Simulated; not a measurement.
# Ag2Cd4Ga2S8, r2SCAN: a self-consistent calculation at fixed positions

Program: an electronic-structure code (development build), plane waves with its own PAW datasets. The cell is strained, with displaced atoms. It was generated, and needn't be a real material.

## Input

Lengths are in Å, energies in eV and positions fractional. Keys for the starting density, mixing and convergence are left out.

```yaml
crystal:
  lattice:
    - [7.970314, -0.01204, 0.057481]
    - [-0.010265, 7.075016, -0.099583]
    - [0.046619, -0.094732, 6.579734]
  atoms:
    - { symbol: Ag, position: [0.983452, 0.346821, 0.521319] }
    - { symbol: Ag, position: [0.506469, 0.666305, 0.000975] }
    - { symbol: Cd, position: [0.247806, 0.826678, 0.51398] }
    - { symbol: Cd, position: [0.242547, 0.170392, 0.018203] }
    - { symbol: Cd, position: [0.751877, 0.813836, 0.504113] }
    - { symbol: Cd, position: [0.757701, 0.178661, 0.001865] }
    - { symbol: Ga, position: [0.502599, 0.326067, 0.519939] }
    - { symbol: Ga, position: [0.000811, 0.683271, 0.014912] }
    - { symbol: S, position: [0.279122, 0.165197, 0.399958] }
    - { symbol: S, position: [0.224696, 0.823737, 0.893338] }
    - { symbol: S, position: [0.739583, 0.150766, 0.408198] }
    - { symbol: S, position: [0.750156, 0.832327, 0.896305] }
    - { symbol: S, position: [0.997884, 0.67801, 0.362309] }
    - { symbol: S, position: [0.499339, 0.315425, 0.872767] }
    - { symbol: S, position: [0.51668, 0.642542, 0.396602] }
    - { symbol: S, position: [0.998496, 0.35287, 0.899199] }
kpoints:
  mp_grid: { grid: [3, 3, 3], shift: [0.0, 0.5, 0.0] }
magnetization:
  spin_polarized: false
scf:
  occupations: { method: fermi_dirac }
  lower_state_search: "off"
hamiltonian:
  pseudopotentials: { kind: paw }
  xc: r2scan
basis:
  ecutwfc: 500
```

## Result

- Free energy: -63118.2781 eV per cell, -3944.8924 eV per atom (its zero depends on the PAW datasets)
- Energy extrapolated to zero smearing: -63118.2780 eV per cell
- Valence electrons: 192
- k-points at the start of the run: 14
- Spin: not polarised

Electrons near each atom are the smooth valence density's integral over a sphere (radii in Å: Ag 1.40, Cd 1.40, Ga 1.40, S 1.32). The spheres may overlap, only waves up to 11 Å⁻¹ are summed, and the values aren't ionic charges.

| Atom | Electrons |
|---|---|
| Ag 1 | 18.05 |
| Ag 2 | 18.09 |
| Cd 3 | 18.74 |
| Cd 4 | 18.76 |
| Cd 5 | 18.94 |
| Cd 6 | 18.81 |
| Ga 7 | 12.14 |
| Ga 8 | 12.18 |
| S 9 | 5.40 |
| S 10 | 5.46 |
| S 11 | 5.40 |
| S 12 | 5.43 |
| S 13 | 5.51 |
| S 14 | 5.45 |
| S 15 | 5.43 |
| S 16 | 5.46 |

Long-wave Fourier components of the smooth valence density, as the integral over the cell of the density times exp(-iG·r), in electrons:

| h k l | d, Å | Re | Im |
|---|---|---|---|
| 1 0 0 | 7.970 | 1.69 | 3.57 |
| 0 1 0 | 7.073 | 3.13 | 1.84 |
| 0 0 1 | 6.577 | 0.07 | 2.52 |
| 1 -1 0 | 5.297 | -0.25 | 2.73 |
| 1 1 0 | 5.283 | 0.37 | -8.93 |
| 1 0 1 | 5.109 | -7.24 | -2.10 |
| 1 0 -1 | 5.038 | -5.73 | -1.27 |
| 0 1 -1 | 4.886 | 0.37 | -10.9 |
| 0 1 1 | 4.750 | 3.44 | -13.7 |
| 1 -1 1 | 4.189 | 5.45 | 0.39 |
| 1 1 -1 | 4.143 | 5.09 | -4.02 |
| 1 1 1 | 4.095 | 7.24 | 1.69 |
| 1 -1 -1 | 4.065 | 8.94 | 6.62 |
| 2 0 0 | 3.985 | -12.2 | 0.50 |

This state isn't known to be the ground state.
